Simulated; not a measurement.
# Si2Ti6C4, r2SCAN: a self-consistent calculation at fixed positions

Program: an electronic-structure code (development build), plane waves with its own PAW datasets. The cell is disordered. It was generated, and needn't be a real material. It carries a charge of -2 e.

## Input

Lengths are in Å, energies in eV and positions fractional. Keys for the starting density, mixing and convergence are left out.

```yaml
crystal:
  lattice:
    - [5.670042, 0.260867, 0.06794]
    - [-0.071676, 5.764843, -0.898195]
    - [-0.084563, 0.15867, 5.03574]
  atoms:
    - { symbol: Si, position: [0.48429, 0.050286, 0.803674] }
    - { symbol: Si, position: [0.968414, 0.141763, 0.51076] }
    - { symbol: Ti, position: [0.207897, 0.388345, 0.83224] }
    - { symbol: Ti, position: [0.66243, 0.447461, 0.647504] }
    - { symbol: Ti, position: [0.819979, 0.21841, 0.069721] }
    - { symbol: Ti, position: [0.247751, 0.571146, 0.357371] }
    - { symbol: Ti, position: [0.991535, 0.813482, 0.777319] }
    - { symbol: Ti, position: [0.801626, 0.756599, 0.268329] }
    - { symbol: C, position: [0.427733, 0.243088, 0.153402] }
    - { symbol: C, position: [0.437577, 0.793495, 0.096232] }
    - { symbol: C, position: [0.308211, 0.955873, 0.458802] }
    - { symbol: C, position: [0.38363, 0.728924, 0.755945] }
kpoints:
  mp_grid: { grid: [3, 3, 4], shift: [0.0, 0.0, 0.0] }
magnetization:
  spin_polarized: false
scf:
  occupations: { method: fermi_dirac, width: 0.0381 }
  lower_state_search: "off"
hamiltonian:
  pseudopotentials: { kind: paw }
  xc: r2scan
total_charge: -2
basis:
  ecutwfc: 500
```

## Result

- Free energy: -17277.8818 eV per cell, -1439.8235 eV per atom (its zero depends on the PAW datasets)
- Energy extrapolated to zero smearing: -17277.8574 eV per cell
- Valence electrons: 98
- k-points at the start of the run: 19
- Spin: not polarised

Electrons near each atom are the smooth valence density's integral over a sphere (radii in Å: Si 1.40, Ti 1.40, C 1.06). The spheres may overlap, only waves up to 11 Å⁻¹ are summed, and the values aren't ionic charges.

| Atom | Electrons |
|---|---|
| Si 1 | 4.21 |
| Si 2 | 3.88 |
| Ti 3 | 11.36 |
| Ti 4 | 11.11 |
| Ti 5 | 11.22 |
| Ti 6 | 11.26 |
| Ti 7 | 11.22 |
| Ti 8 | 11.03 |
| C 9 | 3.65 |
| C 10 | 3.66 |
| C 11 | 3.59 |
| C 12 | 3.95 |

Long-wave Fourier components of the smooth valence density, as the integral over the cell of the density times exp(-iG·r), in electrons:

| h k l | d, Å | Re | Im |
|---|---|---|---|
| 0 1 0 | 5.788 | -12.0 | 5.19 |
| 1 0 0 | 5.674 | 5.32 | 0.15 |
| 0 0 1 | 5.001 | 2.05 | 4.92 |
| 1 1 0 | 4.116 | 7.19 | 11.1 |
| 0 1 -1 | 4.037 | 1.74 | -5.85 |
| 1 -1 0 | 3.990 | 2.12 | 2.79 |
| 1 0 1 | 3.752 | 8.28 | 6.21 |
| 1 0 -1 | 3.751 | -2.18 | 0.82 |
| 0 1 1 | 3.574 | 10.0 | -13.2 |
| 1 1 -1 | 3.323 | -4.01 | -2.25 |
| 1 -1 1 | 3.256 | 5.59 | 11.4 |
| 1 1 1 | 3.051 | -0.60 | 7.10 |
| 1 -1 -1 | 2.998 | -11.6 | 4.29 |
| 0 2 0 | 2.894 | -11.2 | 8.58 |

This state isn't known to be the ground state.
